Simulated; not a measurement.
# SiAg3, PBE: a self-consistent calculation at fixed positions

Program: an electronic-structure code (development build), plane waves with its own PAW datasets. The cell is a known structure type with other elements put in, then strained and with its atoms displaced. It was generated, and needn't be a real material.

## Input

Lengths are in Å, energies in eV and positions fractional. Keys for the starting density, mixing and convergence are left out.

```yaml
crystal:
  lattice:
    - [4.074029, -0.033703, 0.063627]
    - [-0.033703, 4.171998, 0.186445]
    - [0.063627, 0.186445, 3.985015]
  atoms:
    - { symbol: Si, position: [0.969384, 0.998635, 0.997342] }
    - { symbol: Ag, position: [0.992666, 0.499642, 0.497324] }
    - { symbol: Ag, position: [0.506, 0.000179, 0.482185] }
    - { symbol: Ag, position: [0.505452, 0.512008, 0.982696] }
kpoints:
  mp_grid: { grid: [5, 4, 5], shift: [0.0, 0.5, 0.5] }
magnetization:
  spin_polarized: false
scf:
  occupations: { method: fermi_dirac }
  lower_state_search: "off"
hamiltonian:
  pseudopotentials: { kind: paw }
  xc: pbe
basis:
  ecutwfc: 420
```

## Result

- Free energy: -23406.6093 eV per cell, -5851.6523 eV per atom (its zero depends on the PAW datasets)
- Energy extrapolated to zero smearing: -23406.5848 eV per cell
- Valence electrons: 61
- k-points at the start of the run: 50
- Spin: not polarised

Electrons near each atom are the smooth valence density's integral over a sphere (radii in Å: Si 1.40, Ag 1.40). The spheres may overlap, only waves up to 11 Å⁻¹ are summed, and the values aren't ionic charges.

| Atom | Electrons |
|---|---|
| Si 1 | 3.07 |
| Ag 2 | 18.13 |
| Ag 3 | 18.14 |
| Ag 4 | 18.15 |

Long-wave Fourier components of the smooth valence density, as its integral over the cell times exp(-iG·r), in electrons:

| h k l | d, Å | Re | Im |
|---|---|---|---|
| 0 1 0 | 4.158 | -13.1 | 1.11 |
| 1 0 0 | 4.072 | -13.1 | 2.15 |
| 0 0 1 | 3.971 | -13.0 | -0.27 |
| 0 1 1 | 3.013 | -11.5 | -1.56 |
| 1 -1 0 | 2.937 | -11.5 | 0.60 |
| 1 0 1 | 2.891 | -11.4 | -0.59 |
| 1 1 0 | 2.883 | -11.4 | -1.28 |
| 1 0 -1 | 2.798 | -11.2 | -0.30 |
| 0 1 -1 | 2.749 | -10.8 | 3.32 |
| 1 1 1 | 2.435 | 31.9 | 1.52 |
| 1 -1 -1 | 2.409 | 31.4 | -1.91 |
| 1 -1 1 | 2.316 | 30.0 | 2.90 |
| 1 1 -1 | 2.242 | 28.7 | -3.20 |
| 0 2 0 | 2.079 | 26.3 | -1.30 |

This state isn't known to be the ground state.
